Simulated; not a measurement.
# Mn8Rh15Sn8, a composed functional: a self-consistent calculation at fixed positions

Program: an electronic-structure code (development build), plane waves with its own PAW datasets. The cell is a crystal's, with a point defect. It was generated, and needn't be a real material.

## Input

Lengths are in Å, energies in eV and positions fractional. Keys for the starting density, mixing and convergence are left out.

```yaml
crystal:
  lattice:
    - [-3.085526, 6.206378, 3.193309]
    - [6.331258, 0.089453, 6.367917]
    - [3.243741, 6.27514, -3.172617]
  atoms:
    - { symbol: Mn, position: [0.005055, 0.991964, 0.002073] }
    - { symbol: Mn, position: [0.991858, 0.496537, 0.998998] }
    - { symbol: Mn, position: [0.489649, 0.491763, 0.507829] }
    - { symbol: Mn, position: [0.508751, 0.750447, 0.990415] }
    - { symbol: Mn, position: [0.494231, 0.9944, 0.503986] }
    - { symbol: Mn, position: [0.496292, 0.25271, 0.00391] }
    - { symbol: Mn, position: [0.986878, 0.252281, 0.505923] }
    - { symbol: Mn, position: [0.997898, 0.754914, 0.501382] }
    - { symbol: Rh, position: [0.126604, 0.248736, 0.118251] }
    - { symbol: Rh, position: [0.62838, 0.750443, 0.629462] }
    - { symbol: Rh, position: [0.61299, 0.005911, 0.12668] }
    - { symbol: Rh, position: [0.619555, 0.245842, 0.635276] }
    - { symbol: Rh, position: [0.626099, 0.501509, 0.121122] }
    - { symbol: Rh, position: [0.127034, 0.508874, 0.617836] }
    - { symbol: Rh, position: [0.132585, 0.998709, 0.616523] }
    - { symbol: Rh, position: [0.375584, 0.749799, 0.369309] }
    - { symbol: Rh, position: [0.380025, 0.246031, 0.377149] }
    - { symbol: Rh, position: [0.87713, 0.002723, 0.372458] }
    - { symbol: Rh, position: [0.867113, 0.248209, 0.878294] }
    - { symbol: Rh, position: [0.874804, 0.496969, 0.377761] }
    - { symbol: Rh, position: [0.872358, 0.756486, 0.87732] }
    - { symbol: Rh, position: [0.373475, 0.505568, 0.881201] }
    - { symbol: Rh, position: [0.377823, 0.009499, 0.873191] }
    - { symbol: Sn, position: [0.246251, 0.496801, 0.241595] }
    - { symbol: Sn, position: [0.245891, 0.996512, 0.253384] }
    - { symbol: Sn, position: [0.751379, 0.753362, 0.251674] }
    - { symbol: Sn, position: [0.758771, 0.999315, 0.753268] }
    - { symbol: Sn, position: [0.757386, 0.247386, 0.241256] }
    - { symbol: Sn, position: [0.754632, 0.504542, 0.753739] }
    - { symbol: Sn, position: [0.247977, 0.251274, 0.747047] }
    - { symbol: Sn, position: [0.257383, 0.743889, 0.750642] }
kpoints:
  mp_grid: { grid: [3, 2, 3], shift: [0.5, 0.0, 0.5] }
magnetization:
  spin_polarized: false
scf:
  occupations: { method: gaussian, width: 0.0533 }
  lower_state_search: "off"
hamiltonian:
  pseudopotentials: { kind: paw }
  xc:
    exchange: { pbe: { weight: 1.0, kappa: 0.961, mu: 0.2492 } }
    correlation: lyp
basis:
  ecutwfc: 420
```

## Result

- Free energy: -176039.7123 eV per cell, -5678.7004 eV per atom (its zero depends on the PAW datasets)
- Energy extrapolated to zero smearing: -176039.6271 eV per cell
- Valence electrons: 487
- k-points at the start of the run: 10
- Spin: not polarised

Electrons near each atom are the smooth valence density's integral over a sphere (radii in Å: Mn 1.40, Rh 1.40, Sn 1.40). The spheres may overlap, only waves up to 11 Å⁻¹ are summed, and the values aren't ionic charges.

| Atom | Electrons |
|---|---|
| Mn 1 | 14.30 |
| Mn 2 | 14.34 |
| Mn 3 | 14.36 |
| Mn 4 | 14.37 |
| Mn 5 | 14.41 |
| Mn 6 | 14.45 |
| Mn 7 | 14.38 |
| Mn 8 | 14.36 |
| Rh 9 | 16.34 |
| Rh 10 | 16.34 |
| Rh 11 | 16.32 |
| Rh 12 | 16.30 |
| Rh 13 | 16.31 |
| Rh 14 | 16.33 |
| Rh 15 | 16.34 |
| Rh 16 | 16.29 |
| Rh 17 | 16.30 |
| Rh 18 | 16.33 |
| Rh 19 | 16.35 |
| Rh 20 | 16.29 |
| Rh 21 | 16.34 |
| Rh 22 | 16.35 |
| Rh 23 | 16.30 |
| Sn 24 | 12.42 |
| Sn 25 | 12.47 |
| Sn 26 | 12.40 |
| Sn 27 | 12.51 |
| Sn 28 | 12.49 |
| Sn 29 | 12.49 |
| Sn 30 | 12.48 |
| Sn 31 | 12.43 |

Long-wave Fourier components of the smooth valence density, as its integral over the cell times exp(-iG·r), in electrons:

| h k l | d, Å | Re | Im |
|---|---|---|---|
| 0 1 0 | 8.978 | 1.72 | -15.8 |
| 0 0 1 | 7.341 | -8.20 | 12.7 |
| 1 0 0 | 7.234 | -11.8 | 11.0 |
| 1 0 1 | 6.239 | -3.53 | 15.1 |
| 0 1 1 | 5.702 | -13.2 | -13.0 |
| 1 1 0 | 5.679 | -10.5 | -9.10 |
| 0 1 -1 | 5.664 | 9.39 | -10.3 |
| 1 -1 0 | 5.588 | 9.39 | 8.37 |
| 1 1 1 | 5.173 | -14.8 | -1.45 |
| 1 -1 1 | 5.076 | 15.1 | 1.98 |
| 0 2 0 | 4.489 | 13.4 | -0.44 |
| 1 0 -1 | 4.488 | -13.5 | 5.58 |
| 1 1 -1 | 4.024 | 0.50 | -12.3 |
| 1 -1 -1 | 4.005 | 2.85 | 12.0 |

This state isn't known to be the ground state.
